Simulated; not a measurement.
# As4B2Br6, r2SCAN: a self-consistent calculation at fixed positions

Program: an electronic-structure code (development build), plane waves with its own PAW datasets. The cell is a known structure type with other elements put in, at an estimated volume. It was generated, and needn't be a real material.

## Input

Lengths are in Å, energies in eV and positions fractional. Keys for the starting density, mixing and convergence are left out.

```yaml
crystal:
  lattice:
    - [4.549733, 4.396508, 0.0]
    - [4.549733, -4.396508, 0.0]
    - [3.231316, 0.0, -8.384173]
  atoms:
    - { symbol: As, position: [0.0956, 0.6534, 0.6431] }
    - { symbol: As, position: [0.3466, 0.9044, 0.8569] }
    - { symbol: As, position: [0.9044, 0.3466, 0.3569] }
    - { symbol: As, position: [0.6534, 0.0956, 0.1431] }
    - { symbol: B, position: [0.22, 0.78, 0.75] }
    - { symbol: B, position: [0.78, 0.22, 0.25] }
    - { symbol: Br, position: [0.1523, 0.8477, 0.25] }
    - { symbol: Br, position: [0.8477, 0.1523, 0.75] }
    - { symbol: Br, position: [0.346, 0.2414, 0.5181] }
    - { symbol: Br, position: [0.7586, 0.654, 0.9819] }
    - { symbol: Br, position: [0.654, 0.7586, 0.4819] }
    - { symbol: Br, position: [0.2414, 0.346, 0.0181] }
kpoints:
  mp_grid: { grid: [3, 3, 2], shift: [0.5, 0.5, 0.0] }
magnetization:
  spin_polarized: false
scf:
  occupations: { method: fermi_dirac }
  lower_state_search: "off"
hamiltonian:
  pseudopotentials: { kind: paw }
  xc: r2scan
basis:
  ecutwfc: 500
```

## Result

- Free energy: -36518.9751 eV per cell, -3043.2479 eV per atom (its zero depends on the PAW datasets)
- Energy extrapolated to zero smearing: -36518.8152 eV per cell
- Valence electrons: 108
- k-points at the start of the run: 8
- Spin: not polarised

Electrons near each atom are the smooth valence density's integral over a sphere (radii in Å: As 1.40, B 1.15, Br 1.40). The spheres may overlap, only waves up to 11 Å⁻¹ are summed, and the values aren't ionic charges.

| Atom | Electrons |
|---|---|
| As 1 | 13.98 |
| As 2 | 13.98 |
| As 3 | 13.98 |
| As 4 | 13.98 |
| B 5 | 3.41 |
| B 6 | 3.41 |
| Br 7 | 5.89 |
| Br 8 | 5.89 |
| Br 9 | 5.88 |
| Br 10 | 5.88 |
| Br 11 | 5.88 |
| Br 12 | 5.88 |

Long-wave Fourier components of the smooth valence density, as its integral over the cell times exp(-iG·r), in electrons:

| h k l | d, Å | Re | Im |
|---|---|---|---|
| 0 1 0 | 6.108 | 8.37 | 0.00 |
| 1 0 0 | 6.108 | 8.37 | 0.00 |
| 0 1 1 | 5.686 | -7.80 | 0.00 |
| 1 0 1 | 5.686 | 7.80 | 0.00 |
| 1 0 -1 | 4.422 | -37.6 | 0.00 |
| 0 1 -1 | 4.422 | 37.6 | 0.00 |
| 1 -1 0 | 4.396 | -37.3 | 0.00 |
| 1 1 0 | 4.245 | -2.59 | 0.00 |
| 0 0 2 | 4.192 | -6.23 | 0.00 |
| 0 1 2 | 3.968 | -8.73 | 0.00 |
| 1 0 2 | 3.968 | -8.73 | 0.00 |
| 1 -1 -1 | 3.894 | -7.51 | 0.00 |
| 1 -1 1 | 3.894 | 7.51 | 0.00 |
| 1 1 2 | 3.727 | 20.9 | 0.00 |

This state isn't known to be the ground state.
